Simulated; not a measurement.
# Ge2O8Cr2Li4, PBE +U: a self-consistent calculation at fixed positions

Program: an electronic-structure code (development build), plane waves with its own PAW datasets. The cell is a known structure type with other elements put in, then strained and with its atoms displaced. It was generated, and needn't be a real material.

## Input

Lengths are in Å, energies in eV and positions fractional. Keys for the starting density, mixing and convergence are left out.

```yaml
crystal:
  lattice:
    - [6.494715, -0.043327, -0.020977]
    - [-0.035693, 5.263237, -0.050573]
    - [-0.016206, -0.047429, 4.916595]
  atoms:
    - { symbol: Ge, position: [0.486699, 0.1965, 0.010363] }
    - { symbol: Ge, position: [0.007923, 0.821999, 0.49224] }
    - { symbol: O, position: [0.49242, 0.186473, 0.375269] }
    - { symbol: O, position: [0.989255, 0.795013, 0.877824] }
    - { symbol: O, position: [0.281881, 0.332058, 0.892917] }
    - { symbol: O, position: [0.212342, 0.676612, 0.393837] }
    - { symbol: O, position: [0.704903, 0.354781, 0.901496] }
    - { symbol: O, position: [0.793497, 0.655458, 0.405067] }
    - { symbol: Cr, position: [0.016058, 0.182532, 0.017896] }
    - { symbol: Cr, position: [0.496425, 0.83957, 0.508613] }
    - { symbol: Li, position: [0.254305, 0.32377, 0.497227] }
    - { symbol: Li, position: [0.253164, 0.682675, 0.024317] }
    - { symbol: Li, position: [0.743582, 0.338088, 0.514073] }
    - { symbol: Li, position: [0.767645, 0.66574, 0.016328] }
    - { symbol: O, position: [0.016914, 0.162476, 0.426994] }
    - { symbol: O, position: [0.495066, 0.840987, 0.949412] }
kpoints:
  mp_grid: { grid: [3, 4, 4], shift: [0.5, 0.5, 0.5] }
magnetization:
  spin_polarized: false
scf:
  occupations: { method: fermi_dirac }
  lower_state_search: "off"
hamiltonian:
  pseudopotentials: { kind: paw }
  xc: pbe
  hubbard:
    projectors: all-electron-ortho-atomic
    sites: [{ species: Cr, l: d, u_eff: 2.55 }]
basis:
  ecutwfc: 420
```

## Result

- Free energy: -20702.6957 eV per cell, -1293.9185 eV per atom (its zero depends on the PAW datasets)
- Energy extrapolated to zero smearing: -20702.6954 eV per cell
- Valence electrons: 116
- k-points at the start of the run: 24
- Spin: not polarised

Electrons near each atom are the smooth valence density's integral over a sphere (radii in Å: Ge 1.40, O 0.95, Cr 1.40, Li 1.40). The spheres may overlap, only waves up to 11 Å⁻¹ are summed, and the values aren't ionic charges.

| Atom | Electrons |
|---|---|
| Ge 1 | 15.23 |
| Ge 2 | 15.32 |
| O 3 | 5.80 |
| O 4 | 5.70 |
| O 5 | 5.91 |
| O 6 | 5.91 |
| O 7 | 5.78 |
| O 8 | 5.83 |
| Cr 9 | 13.30 |
| Cr 10 | 13.28 |
| Li 11 | 4.43 |
| Li 12 | 4.29 |
| Li 13 | 4.08 |
| Li 14 | 4.67 |
| O 15 | 5.75 |
| O 16 | 5.68 |

Eigenvalues of the Hubbard occupation matrices (for one spin):

- Cr 9 3d: 0.10 0.13 0.14 0.99 0.99
- Cr 10 3d: 0.10 0.12 0.14 0.98 1.00

Long-wave Fourier components of the smooth valence density, as its integral over the cell times exp(-iG·r), in electrons:

| h k l | d, Å | Re | Im |
|---|---|---|---|
| 1 0 0 | 6.494 | 0.15 | -4.00 |
| 0 1 0 | 5.262 | 13.6 | -0.65 |
| 0 0 1 | 4.916 | 0.25 | -3.05 |
| 1 -1 0 | 4.116 | 1.32 | -9.66 |
| 1 1 0 | 4.062 | -3.00 | 3.56 |
| 1 0 -1 | 3.932 | -4.77 | 0.79 |
| 1 0 1 | 3.907 | -7.14 | -1.74 |
| 0 1 -1 | 3.627 | -1.92 | -27.4 |
| 0 1 1 | 3.558 | -3.53 | -30.2 |
| 2 0 0 | 3.247 | 33.1 | -0.42 |
| 1 -1 1 | 3.173 | 3.00 | 1.75 |
| 1 1 -1 | 3.161 | -0.67 | -0.95 |
| 1 -1 -1 | 3.139 | 3.18 | -1.31 |
| 1 1 1 | 3.102 | -1.06 | 0.25 |

This state isn't known to be the ground state.
